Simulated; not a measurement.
# Ge8IrCe2, PBE: a self-consistent calculation at fixed positions

Program: an electronic-structure code (development build), plane waves with its own PAW datasets. The cell is a known structure type with other elements put in, then strained and with its atoms displaced. It was generated, and needn't be a real material.

## Input

Lengths are in Å, energies in eV and positions fractional. Keys for the starting density, mixing and convergence are left out.

```yaml
crystal:
  lattice:
    - [4.341327, -0.001492, 0.0022]
    - [-0.001492, 4.353161, -0.004833]
    - [0.005808, -0.012762, 11.448653]
  atoms:
    - { symbol: Ge, position: [0.046434, 0.490256, 0.49659] }
    - { symbol: Ge, position: [0.530918, 0.99812, 0.493588] }
    - { symbol: Ge, position: [0.549297, 0.486509, 0.293694] }
    - { symbol: Ge, position: [0.483283, 0.443215, 0.691905] }
    - { symbol: Ir, position: [0.009566, 0.004971, 0.982914] }
    - { symbol: Ce, position: [0.000494, 0.005172, 0.332886] }
    - { symbol: Ce, position: [0.023322, 0.994471, 0.671683] }
    - { symbol: Ge, position: [0.036344, 0.439504, 0.139402] }
    - { symbol: Ge, position: [0.468231, 0.965621, 0.113475] }
    - { symbol: Ge, position: [0.97214, 0.40688, 0.887065] }
    - { symbol: Ge, position: [0.510991, 0.016411, 0.862056] }
kpoints:
  mp_grid: { grid: [4, 4, 2], shift: [0.0, 0.5, 0.0] }
magnetization:
  spin_polarized: false
scf:
  occupations: { method: fermi_dirac }
  lower_state_search: "off"
hamiltonian:
  pseudopotentials: { kind: paw }
  xc: pbe
basis:
  ecutwfc: 420
```

## Result

- Free energy: -59448.3841 eV per cell, -5404.3986 eV per atom (its zero depends on the PAW datasets)
- Energy extrapolated to zero smearing: -59448.2413 eV per cell
- Valence electrons: 153
- k-points at the start of the run: 16
- Spin: not polarised

Electrons near each atom are the smooth valence density's integral over a sphere (radii in Å: Ge 1.40, Ir 1.40, Ce 1.40). The spheres may overlap, only waves up to 11 Å⁻¹ are summed, and the values aren't ionic charges.

| Atom | Electrons |
|---|---|
| Ge 1 | 12.97 |
| Ge 2 | 13.00 |
| Ge 3 | 12.88 |
| Ge 4 | 12.90 |
| Ir 5 | 16.41 |
| Ce 6 | 9.52 |
| Ce 7 | 9.50 |
| Ge 8 | 12.87 |
| Ge 9 | 12.87 |
| Ge 10 | 13.53 |
| Ge 11 | 13.03 |

Long-wave Fourier components of the smooth valence density, as its integral over the cell times exp(-iG·r), in electrons:

| h k l | d, Å | Re | Im |
|---|---|---|---|
| 0 0 1 | 11.449 | 7.75 | 0.58 |
| 0 0 2 | 5.724 | 9.09 | 3.16 |
| 0 1 0 | 4.353 | 8.05 | -15.3 |
| 1 0 0 | 4.341 | 4.89 | -2.74 |
| 0 1 -1 | 4.072 | 8.62 | -9.82 |
| 0 1 1 | 4.066 | 19.8 | 0.95 |
| 1 0 1 | 4.061 | 12.9 | -2.10 |
| 1 0 -1 | 4.058 | 12.6 | 0.01 |
| 0 0 3 | 3.816 | -10.0 | 3.96 |
| 0 1 -2 | 3.469 | 17.9 | -2.27 |
| 0 1 2 | 3.461 | 25.1 | 8.13 |
| 1 0 2 | 3.461 | 11.3 | 1.24 |
| 1 0 -2 | 3.457 | 30.9 | -6.81 |
| 1 -1 0 | 3.075 | -17.3 | 7.64 |

This state isn't known to be the ground state.
